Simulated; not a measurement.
# HfLi2F6I2O2Cl2, r2SCAN: a self-consistent calculation at fixed positions

Program: an electronic-structure code (development build), plane waves with its own PAW datasets. The cell is a stack of two films. It was generated, and needn't be a real material.

## Input

Lengths are in Å, energies in eV and positions fractional. Keys for the starting density, mixing and convergence are left out.

```yaml
crystal:
  lattice:
    - [4.376909, 0.004836, 0.136694]
    - [-0.00927, -8.516965, -0.09005]
    - [0.204191, 0.070171, 6.514481]
  atoms:
    - { symbol: Hf, position: [0.322434, 0.488898, 0.222122] }
    - { symbol: Li, position: [0.793112, 0.133615, 0.220144] }
    - { symbol: Li, position: [0.80791, 0.820131, 0.203594] }
    - { symbol: F, position: [0.597296, 0.293384, 0.358165] }
    - { symbol: F, position: [0.540257, 0.645851, 0.355711] }
    - { symbol: F, position: [0.583203, 0.978578, 0.360346] }
    - { symbol: F, position: [0.03798, 0.96959, 0.070164] }
    - { symbol: F, position: [0.058388, 0.314764, 0.054923] }
    - { symbol: F, position: [0.077858, 0.656604, 0.095383] }
    - { symbol: I, position: [0.827452, 0.138954, 0.613835] }
    - { symbol: I, position: [0.330257, 0.908512, 0.852008] }
    - { symbol: O, position: [0.844574, 0.994617, 0.875666] }
    - { symbol: O, position: [0.342646, 0.049018, 0.592396] }
    - { symbol: Cl, position: [0.851428, 0.366304, 0.832379] }
    - { symbol: Cl, position: [0.276996, 0.681429, 0.595365] }
kpoints:
  mp_grid: { grid: [4, 2, 3], shift: [0.5, 0.5, 0.5] }
magnetization:
  spin_polarized: false
scf:
  occupations: { method: fermi_dirac, width: 0.1495 }
  lower_state_search: "off"
hamiltonian:
  pseudopotentials: { kind: paw }
  xc: r2scan
basis:
  ecutwfc: 500
```

## Result

- Free energy: -39350.5856 eV per cell, -2623.3724 eV per atom (its zero depends on the PAW datasets)
- Energy extrapolated to zero smearing: -39350.3899 eV per cell
- Valence electrons: 134
- k-points at the start of the run: 12
- Spin: not polarised

Electrons near each atom are the smooth valence density's integral over a sphere (radii in Å: Hf 1.40, Li 1.40, F 0.96, I 1.40, O 0.95, Cl 1.28). The spheres may overlap, only waves up to 11 Å⁻¹ are summed, and the values aren't ionic charges.

| Atom | Electrons |
|---|---|
| Hf 1 | 24.05 |
| Li 2 | 3.86 |
| Li 3 | 3.61 |
| F 4 | 6.74 |
| F 5 | 6.87 |
| F 6 | 6.76 |
| F 7 | 6.93 |
| F 8 | 6.81 |
| F 9 | 6.76 |
| I 10 | 15.05 |
| I 11 | 15.26 |
| O 12 | 5.66 |
| O 13 | 5.57 |
| Cl 14 | 6.42 |
| Cl 15 | 6.33 |

Long-wave Fourier components of the smooth valence density, as its integral over the cell times exp(-iG·r), in electrons:

| h k l | d, Å | Re | Im |
|---|---|---|---|
| 0 1 0 | 8.515 | 7.23 | -4.77 |
| 0 0 1 | 6.504 | 5.24 | -14.8 |
| 0 1 -1 | 5.223 | -6.27 | -27.8 |
| 0 1 1 | 5.117 | -1.05 | 43.4 |
| 1 0 0 | 4.370 | -5.04 | -13.7 |
| 0 2 0 | 4.258 | 25.4 | -0.14 |
| 1 -1 0 | 3.890 | -13.4 | 28.1 |
| 1 1 0 | 3.886 | 27.1 | 11.2 |
| 1 0 1 | 3.737 | 12.2 | -1.29 |
| 0 2 -1 | 3.598 | 9.95 | 34.7 |
| 0 2 1 | 3.528 | 8.03 | 14.2 |
| 1 0 -1 | 3.527 | 31.3 | -27.8 |
| 1 -1 1 | 3.439 | 19.6 | -25.8 |
| 1 1 1 | 3.406 | 25.8 | -0.81 |

This state isn't known to be the ground state.
